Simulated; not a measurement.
# Tb3Si3I3, a composed functional: a self-consistent calculation at fixed positions

Program: an electronic-structure code (development build), plane waves with its own PAW datasets. The cell is a known structure type with other elements put in, at an estimated volume. It was generated, and needn't be a real material.

## Input

Lengths are in Å, energies in eV and positions fractional. Keys for the starting density, mixing and convergence are left out.

```yaml
crystal:
  lattice:
    - [5.288565, 9.160059, 0.0]
    - [-5.288565, 9.160059, 0.0]
    - [0.0, 0.0, 4.116776]
  atoms:
    - { symbol: Tb, position: [0.814, 0.365, 0.5] }
    - { symbol: Tb, position: [0.365, 0.821, 0.5] }
    - { symbol: Tb, position: [0.821, 0.814, 0.5] }
    - { symbol: Si, position: [0.184, 0.184, 0.5] }
    - { symbol: Si, position: [0.184, 0.632, 0.5] }
    - { symbol: Si, position: [0.632, 0.184, 0.5] }
    - { symbol: I, position: [0.517, 0.981, 0.0] }
    - { symbol: I, position: [0.981, 0.502, 0.0] }
    - { symbol: I, position: [0.502, 0.517, 0.0] }
kpoints:
  mp_grid: { grid: [2, 2, 5], shift: [0.0, 0.0, 0.0] }
magnetization:
  spin_polarized: false
scf:
  occupations: { method: gaussian, width: 0.0473 }
  lower_state_search: "off"
hamiltonian:
  pseudopotentials: { kind: paw }
  xc: { exchange: rpbe, correlation: none }
basis:
  ecutwfc: 420
```

## Result

- Free energy: -53747.6932 eV per cell, -5971.9659 eV per atom (its zero depends on the PAW datasets)
- Energy extrapolated to zero smearing: -53747.6616 eV per cell
- Valence electrons: 120
- k-points at the start of the run: 6
- Spin: not polarised

Electrons near each atom are the smooth valence density's integral over a sphere (radii in Å: Tb 1.40, Si 1.40, I 1.40). The spheres may overlap, only waves up to 11 Å⁻¹ are summed, and the values aren't ionic charges.

| Atom | Electrons |
|---|---|
| Tb 1 | 16.71 |
| Tb 2 | 16.71 |
| Tb 3 | 16.71 |
| Si 4 | 2.70 |
| Si 5 | 2.70 |
| Si 6 | 2.70 |
| I 7 | 15.05 |
| I 8 | 15.05 |
| I 9 | 15.05 |

Long-wave Fourier components of the smooth valence density, as its integral over the cell times exp(-iG·r), in electrons:

| h k l | d, Å | Re | Im |
|---|---|---|---|
| 0 1 0 | 9.160 | -12.6 | 18.8 |
| 1 1 0 | 9.160 | -12.6 | -18.8 |
| 1 0 0 | 9.160 | -12.6 | 18.8 |
| 1 2 0 | 5.289 | -30.2 | 1.28 |
| 1 -1 0 | 5.289 | -30.2 | 1.28 |
| 2 1 0 | 5.289 | -30.2 | -1.28 |
| 0 2 0 | 4.580 | 14.7 | 31.0 |
| 2 2 0 | 4.580 | 14.7 | -31.0 |
| 2 0 0 | 4.580 | 14.7 | 31.0 |
| 0 0 1 | 4.117 | -10.5 | 0.00 |
| 0 1 1 | 3.755 | -14.5 | -9.50 |
| 0 1 -1 | 3.755 | -14.5 | -9.50 |
| 1 0 1 | 3.755 | -14.5 | -9.50 |
| 1 0 -1 | 3.755 | -14.5 | -9.50 |

A later search on this cell and these settings reached a state 4.7 meV per atom lower, so the state above isn't the ground state.
